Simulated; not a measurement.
# Cd3SiO3, PBE with spin-orbit coupling: a self-consistent calculation at fixed positions

Program: an electronic-structure code (development build), plane waves with its own PAW datasets. The cell is a known structure type with other elements put in, then strained and with its atoms displaced. It was generated, and needn't be a real material.

## Input

Lengths are in Å, energies in eV and positions fractional. Keys for the starting density, mixing and convergence are left out.

```yaml
crystal:
  lattice:
    - [5.38991, 3.144715, 1.344913]
    - [-5.262947, 2.980568, 1.2039]
    - [-0.078674, -6.116739, 1.252799]
  atoms:
    - { symbol: Cd, position: [0.501485, 0.530677, 0.008455] }
    - { symbol: Cd, position: [0.96042, 0.464516, 0.482019] }
    - { symbol: Cd, position: [0.500091, 0.00618, 0.503429] }
    - { symbol: Si, position: [0.987284, 0.970649, 0.993396] }
    - { symbol: O, position: [0.904756, 0.160266, 0.047667] }
    - { symbol: O, position: [0.955357, 0.814709, 0.095158] }
    - { symbol: O, position: [0.113354, 0.978872, 0.849157] }
kpoints:
  mp_grid: { grid: [5, 5, 5], shift: [0.0, 0.5, 0.5] }
magnetization:
  noncollinear: true
  spin_orbit: true
scf:
  occupations: { method: fermi_dirac }
hamiltonian:
  pseudopotentials: { kind: paw_fr }
  xc: pbe
basis:
  ecutwfc: 420
```

## Result

- Free energy: -27106.1291 eV per cell, -3872.3042 eV per atom (its zero depends on the PAW datasets)
- Energy extrapolated to zero smearing: -27106.1063 eV per cell
- Valence electrons: 82
- k-points at the start of the run: 63
- Spin: spinor wavefunctions, with every site's spin moment under 0.01 μB

Electrons near each atom are the smooth valence density's integral over a sphere (radii in Å: Cd 1.40, Si 1.40, O 0.95). The spheres may overlap, only waves up to 11 Å⁻¹ are summed, and the values aren't ionic charges.

| Atom | Electrons |
|---|---|
| Cd 1 | 18.60 |
| Cd 2 | 18.59 |
| Cd 3 | 18.57 |
| Si 4 | 9.47 |
| O 5 | 5.90 |
| O 6 | 6.03 |
| O 7 | 5.89 |

Long-wave Fourier components of the smooth valence density, as its integral over the cell times exp(-iG·r), in electrons:

| h k l | d, Å | Re | Im |
|---|---|---|---|
| 1 0 -1 | 5.376 | -8.14 | 0.32 |
| 1 -1 0 | 5.323 | -8.12 | -0.96 |
| 0 1 -1 | 5.235 | -7.84 | 2.85 |
| 1 0 0 | 3.551 | -1.15 | 4.82 |
| 0 0 1 | 3.506 | -1.47 | -2.26 |
| 0 1 0 | 3.482 | -3.14 | 0.23 |
| 2 -1 -1 | 3.111 | -15.3 | -1.77 |
| 1 1 -2 | 3.059 | -15.4 | -4.23 |
| 1 -2 1 | 3.029 | -14.4 | -1.57 |
| 1 -1 1 | 2.945 | 46.7 | 4.03 |
| 1 1 -1 | 2.933 | 42.3 | 1.72 |
| 1 -1 -1 | 2.912 | 41.9 | 1.22 |
| 2 0 -2 | 2.688 | 31.5 | 14.0 |
| 2 -2 0 | 2.662 | 31.2 | -2.67 |

This state isn't known to be the ground state.
